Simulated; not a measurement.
# SbCu2S2, PBE: a self-consistent calculation at fixed positions

Program: an electronic-structure code (development build), plane waves with its own PAW datasets. The cell is a known structure type with other elements put in, then strained and with its atoms displaced. It was generated, and needn't be a real material.

## Input

Lengths are in Å, energies in eV and positions fractional. Keys for the starting density, mixing and convergence are left out.

```yaml
crystal:
  lattice:
    - [-0.056731, 3.932313, -0.004209]
    - [3.73684, -0.056731, -0.009988]
    - [1.857745, 1.945245, -6.827423]
  atoms:
    - { symbol: Sb, position: [0.986268, 0.962402, 0.019263] }
    - { symbol: Cu, position: [0.678786, 0.256729, 0.579677] }
    - { symbol: Cu, position: [0.281485, 0.840904, 0.487269] }
    - { symbol: S, position: [0.299514, 0.366464, 0.294622] }
    - { symbol: S, position: [0.672524, 0.594774, 0.731384] }
kpoints:
  mp_grid: { grid: [5, 5, 3], shift: [0.0, 0.0, 0.0] }
magnetization:
  spin_polarized: false
scf:
  occupations: { method: fermi_dirac }
  lower_state_search: "off"
hamiltonian:
  pseudopotentials: { kind: paw }
  xc: pbe
basis:
  ecutwfc: 420
```

## Result

- Free energy: -21537.2745 eV per cell, -4307.4549 eV per atom (its zero depends on the PAW datasets)
- Energy extrapolated to zero smearing: -21537.2276 eV per cell
- Valence electrons: 65
- k-points at the start of the run: 38
- Spin: not polarised

Electrons near each atom are the smooth valence density's integral over a sphere (radii in Å: Sb 1.40, Cu 1.40, S 1.32). The spheres may overlap, only waves up to 11 Å⁻¹ are summed, and the values aren't ionic charges.

| Atom | Electrons |
|---|---|
| Sb 1 | 12.68 |
| Cu 2 | 19.01 |
| Cu 3 | 18.66 |
| S 4 | 5.31 |
| S 5 | 5.71 |

Long-wave Fourier components of the smooth valence density, as its integral over the cell times exp(-iG·r), in electrons:

| h k l | d, Å | Re | Im |
|---|---|---|---|
| 0 0 1 | 6.820 | -22.5 | 5.73 |
| 1 0 1 | 3.780 | 5.41 | -0.48 |
| 1 0 0 | 3.775 | -2.51 | -0.61 |
| 0 1 1 | 3.608 | 7.27 | 0.59 |
| 0 1 0 | 3.598 | 12.4 | -0.76 |
| 0 0 2 | 3.410 | 27.0 | -11.8 |
| 1 0 2 | 2.977 | 19.4 | -3.80 |
| 1 0 -1 | 2.970 | 29.1 | 8.13 |
| 0 1 2 | 2.894 | 6.42 | 5.73 |
| 0 1 -1 | 2.879 | -3.32 | 5.21 |
| 1 -1 0 | 2.749 | -13.3 | -13.1 |
| 1 1 1 | 2.669 | -12.4 | 12.2 |
| 1 -1 -1 | 2.552 | 25.5 | 14.8 |
| 1 -1 1 | 2.547 | 33.6 | 3.66 |

This state isn't known to be the ground state.
